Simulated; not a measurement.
# NNi3, PBE with spin-orbit coupling: a self-consistent calculation at fixed positions

Program: an electronic-structure code (development build), plane waves with its own PAW datasets. The cell is a known structure type with other elements put in, at an estimated volume. It was generated, and needn't be a real material.

## Input

Lengths are in Å, energies in eV and positions fractional. Keys for the starting density, mixing and convergence are left out.

```yaml
crystal:
  lattice:
    - [3.669165, 0.0, 0.0]
    - [0.0, 3.669165, 0.0]
    - [0.0, 0.0, 3.669165]
  atoms:
    - { symbol: "N", position: [0.0, 0.0, 0.0] }
    - { symbol: Ni, position: [0.5, 0.0, 0.0], spin: 2, spin_axis: [0.0, 0.0, 1.0] }
    - { symbol: Ni, position: [0.0, 0.5, 0.0], spin: 2, spin_axis: [0.0, 0.0, 1.0] }
    - { symbol: Ni, position: [0.0, 0.0, 0.5], spin: 2, spin_axis: [0.0, 0.0, 1.0] }
kpoints:
  mp_grid: { grid: [5, 5, 5], shift: [0.0, 0.0, 0.0] }
magnetization:
  noncollinear: true
  spin_orbit: true
scf:
  occupations: { method: fermi_dirac }
hamiltonian:
  pseudopotentials: { kind: paw_fr }
  xc: pbe
basis:
  ecutwfc: 420
```

## Result

- Free energy: -17903.2039 eV per cell, -4475.8010 eV per atom (its zero depends on the PAW datasets)
- Energy extrapolated to zero smearing: -17903.1296 eV per cell
- Valence electrons: 59
- k-points at the start of the run: 18
- Spin: spinor wavefunctions, with every site's spin moment under 0.01 μB

Electrons near each atom are the smooth valence density's integral over a sphere (radii in Å: N 1.02, Ni 1.38). The spheres may overlap, only waves up to 11 Å⁻¹ are summed, and the values aren't ionic charges.

| Atom | Electrons |
|---|---|
| N 1 | 5.32 |
| Ni 2 | 18.28 |
| Ni 3 | 18.28 |
| Ni 4 | 18.28 |

Long-wave Fourier components of the smooth valence density, as its integral over the cell times exp(-iG·r), in electrons:

| h k l | d, Å | Re | Im |
|---|---|---|---|
| 0 0 1 | 3.669 | 18.4 | 0.00 |
| 0 1 0 | 3.669 | 18.4 | 0.00 |
| 1 0 0 | 3.669 | 18.4 | 0.00 |
| 0 1 1 | 2.595 | -9.67 | 0.00 |
| 0 1 -1 | 2.595 | -9.67 | 0.00 |
| 1 0 1 | 2.595 | -9.67 | 0.00 |
| 1 0 -1 | 2.595 | -9.67 | 0.00 |
| 1 1 0 | 2.595 | -9.67 | 0.00 |
| 1 -1 0 | 2.595 | -9.67 | 0.00 |
| 1 1 1 | 2.118 | -30.7 | 0.00 |
| 1 1 -1 | 2.118 | -30.7 | 0.00 |
| 1 -1 1 | 2.118 | -30.7 | 0.00 |
| 1 -1 -1 | 2.118 | -30.7 | 0.00 |
| 0 0 2 | 1.835 | 31.0 | 0.00 |

This state isn't known to be the ground state.
